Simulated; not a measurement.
# PtCu3, r2SCAN: a self-consistent calculation at fixed positions

Program: an electronic-structure code (development build), plane waves with its own PAW datasets. The cell is strained, with displaced atoms. It was generated, and needn't be a real material.

## Input

Lengths are in Å, energies in eV and positions fractional. Keys for the starting density, mixing and convergence are left out.

```yaml
crystal:
  lattice:
    - [3.767037, 0.045793, 0.035062]
    - [0.045793, 3.712717, 0.020605]
    - [0.035062, 0.020605, 3.64599]
  atoms:
    - { symbol: Pt, position: [0.977693, 0.941601, 0.010123] }
    - { symbol: Cu, position: [0.917022, 0.461325, 0.506921] }
    - { symbol: Cu, position: [0.462949, 0.953184, 0.481921] }
    - { symbol: Cu, position: [0.446857, 0.471394, 0.035655] }
kpoints:
  mp_grid: { grid: [5, 5, 5], shift: [0.5, 0.0, 0.0] }
magnetization:
  spin_polarized: false
scf:
  occupations: { method: methfessel_paxton, width: 0.0132 }
  lower_state_search: "off"
hamiltonian:
  pseudopotentials: { kind: paw }
  xc: r2scan
basis:
  ecutwfc: 500
```

## Result

- Free energy: -32430.8798 eV per cell, -8107.7199 eV per atom (its zero depends on the PAW datasets)
- Energy extrapolated to zero smearing: -32430.8798 eV per cell
- Valence electrons: 75
- k-points at the start of the run: 63
- Spin: not polarised

Electrons near each atom are the smooth valence density's integral over a sphere (radii in Å: Pt 1.40, Cu 1.40). The spheres may overlap, only waves up to 11 Å⁻¹ are summed, and the values aren't ionic charges.

| Atom | Electrons |
|---|---|
| Pt 1 | 17.21 |
| Cu 2 | 18.81 |
| Cu 3 | 18.82 |
| Cu 4 | 18.82 |

Long-wave Fourier components of the smooth valence density, as its integral over the cell times exp(-iG·r), in electrons:

| h k l | d, Å | Re | Im |
|---|---|---|---|
| 1 0 0 | 3.766 | -3.87 | 0.86 |
| 0 1 0 | 3.712 | -3.79 | 2.58 |
| 0 0 1 | 3.645 | -3.33 | -5.43 |
| 1 1 0 | 2.676 | -1.41 | -5.02 |
| 1 0 1 | 2.644 | -3.39 | -2.43 |
| 0 1 1 | 2.615 | -3.76 | 0.72 |
| 1 -1 0 | 2.612 | -4.06 | -2.94 |
| 1 0 -1 | 2.595 | -0.36 | -11.0 |
| 0 1 -1 | 2.587 | -4.32 | -0.03 |
| 1 1 1 | 2.179 | 37.1 | 21.9 |
| 1 1 -1 | 2.136 | 34.1 | 25.3 |
| 1 -1 1 | 2.128 | 42.2 | 0.55 |
| 1 -1 -1 | 2.118 | 40.9 | 4.95 |
| 2 0 0 | 1.883 | 29.1 | 22.5 |

This state isn't known to be the ground state.
